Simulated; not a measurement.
# Al4Ca12N12, a composed functional: a self-consistent calculation at fixed positions

Program: an electronic-structure code (development build), plane waves with its own PAW datasets. The cell is disordered. It was generated, and needn't be a real material.

## Input

Lengths are in Å, energies in eV and positions fractional. Keys for the starting density, mixing and convergence are left out.

```yaml
crystal:
  lattice:
    - [7.534349, -1.582562, -0.845063]
    - [0.721934, 7.564981, -0.67041]
    - [-0.303446, -1.415623, 9.018729]
  atoms:
    - { symbol: Al, position: [0.19529, 0.751125, 0.047195] }
    - { symbol: Al, position: [0.261979, 0.451345, 0.09166] }
    - { symbol: Al, position: [0.342106, 0.335771, 0.66193] }
    - { symbol: Al, position: [0.763189, 0.873918, 0.492009] }
    - { symbol: Ca, position: [0.958867, 0.713667, 0.691303] }
    - { symbol: Ca, position: [0.941325, 0.337527, 0.450937] }
    - { symbol: Ca, position: [0.770821, 0.043579, 0.807825] }
    - { symbol: Ca, position: [0.571816, 0.278544, 0.08786] }
    - { symbol: Ca, position: [0.044121, 0.778479, 0.321962] }
    - { symbol: Ca, position: [0.235355, 0.051551, 0.875193] }
    - { symbol: Ca, position: [0.553743, 0.149847, 0.456497] }
    - { symbol: Ca, position: [0.608541, 0.705964, 0.186032] }
    - { symbol: Ca, position: [0.041981, 0.377219, 0.809301] }
    - { symbol: Ca, position: [0.666521, 0.510466, 0.846049] }
    - { symbol: Ca, position: [0.402965, 0.667251, 0.458255] }
    - { symbol: Ca, position: [0.861259, 0.031602, 0.145355] }
    - { symbol: "N", position: [0.546228, 0.808522, 0.854045] }
    - { symbol: "N", position: [0.929197, 0.585583, 0.054446] }
    - { symbol: "N", position: [0.396051, 0.989972, 0.110171] }
    - { symbol: "N", position: [0.014029, 0.439082, 0.21681] }
    - { symbol: "N", position: [0.202989, 0.543122, 0.614812] }
    - { symbol: "N", position: [0.349798, 0.889835, 0.271149] }
    - { symbol: "N", position: [0.308813, 0.728131, 0.835703] }
    - { symbol: "N", position: [0.452018, 0.916104, 0.704717] }
    - { symbol: "N", position: [0.884529, 0.315111, 0.030892] }
    - { symbol: "N", position: [0.153319, 0.936333, 0.593572] }
    - { symbol: "N", position: [0.521506, 0.18313, 0.73874] }
    - { symbol: "N", position: [0.183821, 0.10449, 0.149116] }
kpoints:
  mp_grid: { grid: [3, 3, 2], shift: [0.0, 0.0, 0.5] }
magnetization:
  spin_polarized: false
scf:
  occupations: { method: fermi_dirac }
  lower_state_search: "off"
hamiltonian:
  pseudopotentials: { kind: paw }
  xc: { exchange: r2scan, correlation: pbe }
basis:
  ecutwfc: 500
```

## Result

- Free energy: -28620.7446 eV per cell, -1022.1694 eV per atom (its zero depends on the PAW datasets)
- Energy extrapolated to zero smearing: -28620.5454 eV per cell
- Valence electrons: 192
- k-points at the start of the run: 9
- Spin: not polarised

Electrons near each atom are the smooth valence density's integral over a sphere (radii in Å: Al 1.40, Ca 1.40, N 1.02). The spheres may overlap, only waves up to 11 Å⁻¹ are summed, and the values aren't ionic charges.

| Atom | Electrons |
|---|---|
| Al 1 | 2.19 |
| Al 2 | 2.01 |
| Al 3 | 2.10 |
| Al 4 | 2.09 |
| Ca 5 | 8.57 |
| Ca 6 | 8.45 |
| Ca 7 | 8.62 |
| Ca 8 | 8.51 |
| Ca 9 | 8.57 |
| Ca 10 | 8.58 |
| Ca 11 | 8.46 |
| Ca 12 | 8.52 |
| Ca 13 | 8.59 |
| Ca 14 | 8.51 |
| Ca 15 | 8.40 |
| Ca 16 | 8.48 |
| N 17 | 4.51 |
| N 18 | 4.52 |
| N 19 | 4.55 |
| N 20 | 4.53 |
| N 21 | 4.63 |
| N 22 | 4.61 |
| N 23 | 4.47 |
| N 24 | 4.43 |
| N 25 | 4.60 |
| N 26 | 4.46 |
| N 27 | 4.65 |
| N 28 | 4.44 |

Long-wave Fourier components of the smooth valence density, as its integral over the cell times exp(-iG·r), in electrons:

| h k l | d, Å | Re | Im |
|---|---|---|---|
| 0 0 1 | 8.774 | 14.2 | 7.49 |
| 1 0 0 | 7.632 | 2.81 | -0.45 |
| 0 1 0 | 7.334 | 9.16 | 5.90 |
| 0 1 -1 | 6.512 | 0.81 | -8.47 |
| 1 0 -1 | 6.197 | -3.67 | 12.3 |
| 1 -1 0 | 5.676 | -28.6 | -3.24 |
| 1 0 1 | 5.402 | 1.39 | 7.34 |
| 0 1 1 | 5.027 | 4.74 | -12.5 |
| 1 -1 1 | 4.991 | 8.77 | -8.30 |
| 1 1 0 | 4.970 | -2.29 | -9.86 |
| 1 1 -1 | 4.918 | 0.12 | -9.86 |
| 1 -1 -1 | 4.569 | 8.50 | -2.12 |
| 0 0 2 | 4.387 | -15.7 | -2.02 |
| 0 1 -2 | 4.282 | -6.84 | -13.1 |

This state isn't known to be the ground state.
